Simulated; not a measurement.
# BCoEr2, r2SCAN: a self-consistent calculation at fixed positions

Program: an electronic-structure code (development build), plane waves with its own PAW datasets. The system is an isolated atom, molecule or cluster in a periodic box.

## Input

Lengths are in Å, energies in eV and positions fractional. Keys for the starting density, mixing and convergence are left out.

```yaml
crystal:
  lattice:
    - [14.009616, 0.0, 0.0]
    - [0.0, 10.2634, 0.0]
    - [0.0, 0.0, 11.676363]
  atoms:
    - { symbol: B, position: [0.41510154, 0.563876606, 0.383347851] }
    - { symbol: Co, position: [0.3195026, 0.436123394, 0.464846011] }
    - { symbol: Er, position: [0.47442429, 0.515808042, 0.616652149] }
    - { symbol: Er, position: [0.6804974, 0.513017241, 0.54077715] }
kpoints:
  mp_grid: { grid: [1, 1, 1], shift: [0.0, 0.0, 0.0] }
magnetization:
  spin_polarized: false
scf:
  occupations: { method: fermi_dirac }
  lower_state_search: standard
hamiltonian:
  pseudopotentials: { kind: paw }
  xc: r2scan
basis:
  ecutwfc: 500
```

## Result

- Free energy: -29469.6806 eV per cell, -7367.4202 eV per atom (its zero depends on the PAW datasets)
- Energy extrapolated to zero smearing: -29469.2467 eV per cell
- Valence electrons: 64
- k-points at the start of the run: 1
- Spin: not polarised

Electrons near each atom are the smooth valence density's integral over a sphere (radii in Å: B 1.15, Co 1.39, Er 1.40). The spheres may overlap, only waves up to 11 Å⁻¹ are summed, and the values aren't ionic charges.

| Atom | Electrons |
|---|---|
| B 1 | 2.14 |
| Co 2 | 16.19 |
| Er 3 | 19.97 |
| Er 4 | 19.96 |

Long-wave Fourier components of the smooth valence density, as its integral over the cell times exp(-iG·r), in electrons:

| h k l | d, Å | Re | Im |
|---|---|---|---|
| 1 0 0 | 14.010 | -39.8 | -0.93 |
| 0 0 1 | 11.676 | -54.6 | 13.7 |
| 0 1 0 | 10.263 | -59.5 | -1.52 |
| 1 0 1 | 8.970 | 25.4 | -12.3 |
| 1 0 -1 | 8.970 | 39.1 | 12.5 |
| 1 1 0 | 8.279 | 30.9 | -1.12 |
| 1 -1 0 | 8.279 | 43.6 | 0.72 |
| 0 1 1 | 7.709 | 48.6 | -11.3 |
| 0 1 -1 | 7.709 | 53.2 | 15.8 |
| 2 0 0 | 7.005 | -2.75 | 5.58 |
| 1 1 1 | 6.754 | -16.4 | 14.0 |
| 1 1 -1 | 6.754 | -31.5 | -11.8 |
| 1 -1 1 | 6.754 | -31.6 | 12.4 |
| 1 -1 -1 | 6.754 | -41.3 | -10.8 |

This state isn't known to be the ground state.
